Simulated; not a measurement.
# F6CrH, r2SCAN +U: a self-consistent calculation at fixed positions

Program: an electronic-structure code (development build), plane waves with its own PAW datasets. The cell is a known structure type with other elements put in, at an estimated volume. It was generated, and needn't be a real material.

## Input

Lengths are in Å, energies in eV and positions fractional. Keys for the starting density, mixing and convergence are left out.

```yaml
crystal:
  lattice:
    - [4.72635446, 0.0, 0.0]
    - [-2.36317723, 4.09314452, 0.0]
    - [0.0, -2.72876004, 4.38256961]
  atoms:
    - { symbol: F, position: [0.2385, 0.857, 0.7855] }
    - { symbol: F, position: [0.9285, 0.167, 0.7855] }
    - { symbol: F, position: [0.6185, 0.547, 0.7855] }
    - { symbol: F, position: [0.7615, 0.143, 0.2145] }
    - { symbol: F, position: [0.0715, 0.833, 0.2145] }
    - { symbol: F, position: [0.3815, 0.453, 0.2145] }
    - { symbol: Cr, position: [0.0, 0.0, 0.0] }
    - { symbol: H, position: [0.5, 0.0, 0.5] }
kpoints:
  mp_grid: { grid: [5, 5, 4], shift: [0.0, 0.5, 0.5] }
magnetization:
  spin_polarized: true
scf:
  occupations: { method: methfessel_paxton, width: 0.011 }
hamiltonian:
  pseudopotentials: { kind: paw }
  xc: r2scan
  hubbard:
    projectors: all-electron-ortho-atomic
    sites: [{ species: Cr, l: d, u: 2.07, j: 0.47 }]
basis:
  ecutwfc: 500
```

## Result

- Free energy: -8251.9747 eV per cell, -1031.4968 eV per atom (its zero depends on the PAW datasets)
- Energy extrapolated to zero smearing: -8251.9747 eV per cell
- Valence electrons: 57
- k-points at the start of the run: 50 (the crystal's symmetry wasn't imposed)
- Spin: collinear
- Total spin moment of the cell: about 1.0 μB

Electrons near each atom are the smooth valence density's integral over a sphere (radii in Å: F 0.96, Cr 1.40, H 0.66). The spheres may overlap, only waves up to 11 Å⁻¹ are summed, and the values aren't ionic charges. The spin moments are the program's own, from other spheres that don't overlap.

| Atom | Electrons | Spin moment, μB |
|---|---|---|
| F 1 | 6.71 | -0.01 |
| F 2 | 6.71 | -0.02 |
| F 3 | 6.72 | 0.00 |
| F 4 | 6.71 | -0.01 |
| F 5 | 6.71 | -0.02 |
| F 6 | 6.72 | 0.00 |
| Cr 7 | 16.64 | 0.85 |
| H 8 | 0.19 | 0.03 |

Eigenvalues of the Hubbard occupation matrices (spin up; spin down):

- Cr 7 3d: 0.33 0.35 0.40 0.41 0.95; 0.20 0.28 0.28 0.36 0.37

Long-wave Fourier components of the smooth valence density, as its integral over the cell times exp(-iG·r), in electrons:

| h k l | d, Å | Re | Im |
|---|---|---|---|
| 0 0 1 | 4.383 | 18.7 | 0.00 |
| 1 0 0 | 3.908 | 12.8 | 0.00 |
| 1 -1 0 | 3.908 | 12.8 | 0.00 |
| 0 1 -1 | 3.908 | 12.8 | 0.00 |
| 0 1 0 | 3.475 | 12.0 | 0.00 |
| 1 0 -1 | 3.475 | 12.0 | 0.00 |
| 1 -1 1 | 3.475 | 12.0 | 0.00 |
| 1 0 1 | 2.563 | 7.65 | 0.00 |
| 1 -1 -1 | 2.563 | 7.68 | 0.00 |
| 0 1 -2 | 2.563 | 7.74 | 0.00 |
| 1 1 -1 | 2.363 | -5.85 | 0.00 |
| 1 -2 1 | 2.363 | -5.87 | 0.00 |
| 2 -1 0 | 2.363 | -5.87 | 0.00 |
| 0 1 1 | 2.212 | 5.51 | 0.00 |

This state isn't known to be the ground state.
